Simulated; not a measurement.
# AlLuAg2, revPBE with spin-orbit coupling: a self-consistent calculation at fixed positions

Program: an electronic-structure code (development build), plane waves with its own PAW datasets. The cell is a known structure type with other elements put in, then strained and with its atoms displaced. It was generated, and needn't be a real material.

## Input

Lengths are in Å, energies in eV and positions fractional. Keys for the starting density, mixing and convergence are left out.

```yaml
crystal:
  lattice:
    - [-0.004287, 3.457666, 3.410092]
    - [3.416238, -0.006474, 3.412279]
    - [3.412512, 3.456126, -0.002748]
  atoms:
    - { symbol: Al, position: [0.006372, 0.983671, 0.007105] }
    - { symbol: Lu, position: [0.509543, 0.509897, 0.489561] }
    - { symbol: Ag, position: [0.24338, 0.25244, 0.247766] }
    - { symbol: Ag, position: [0.75668, 0.739256, 0.744099] }
kpoints:
  mp_grid: { grid: [5, 5, 5], shift: [0.5, 0.0, 0.5] }
magnetization:
  noncollinear: true
  spin_orbit: true
scf:
  occupations: { method: fermi_dirac }
hamiltonian:
  pseudopotentials: { kind: paw_fr }
  xc: revpbe
basis:
  ecutwfc: 420
```

## Result

- Free energy: -30496.2423 eV per cell, -7624.0606 eV per atom (its zero depends on the PAW datasets)
- Energy extrapolated to zero smearing: -30496.2162 eV per cell
- Valence electrons: 66
- k-points at the start of the run: 63
- Spin: spinor wavefunctions, with every site's spin moment under 0.01 μB

Electrons near each atom are the smooth valence density's integral over a sphere (radii in Å: Al 1.40, Lu 1.40, Ag 1.40). The spheres may overlap, only waves up to 11 Å⁻¹ are summed, and the values aren't ionic charges.

| Atom | Electrons |
|---|---|
| Al 1 | 1.86 |
| Lu 2 | 22.85 |
| Ag 3 | 18.12 |
| Ag 4 | 18.12 |

Long-wave Fourier components of the smooth valence density, as its integral over the cell times exp(-iG·r), in electrons:

| h k l | d, Å | Re | Im |
|---|---|---|---|
| 0 1 0 | 3.965 | -19.7 | 1.32 |
| 1 0 0 | 3.962 | -17.2 | 1.13 |
| 0 0 1 | 3.959 | -18.8 | -1.35 |
| 1 1 1 | 3.955 | -18.1 | 1.16 |
| 1 0 1 | 3.460 | -8.38 | -0.68 |
| 0 1 1 | 3.417 | -8.29 | -1.32 |
| 1 1 0 | 3.413 | -8.49 | -2.92 |
| 1 -1 0 | 2.434 | 35.9 | -0.52 |
| 0 1 -1 | 2.431 | 35.8 | -1.87 |
| 1 1 2 | 2.428 | 35.8 | 1.75 |
| 2 1 1 | 2.428 | 35.7 | -0.65 |
| 1 0 -1 | 2.415 | 35.5 | -2.38 |
| 1 2 1 | 2.414 | 35.5 | -0.13 |
| 1 -1 1 | 2.084 | -11.9 | -0.87 |

This state isn't known to be the ground state.
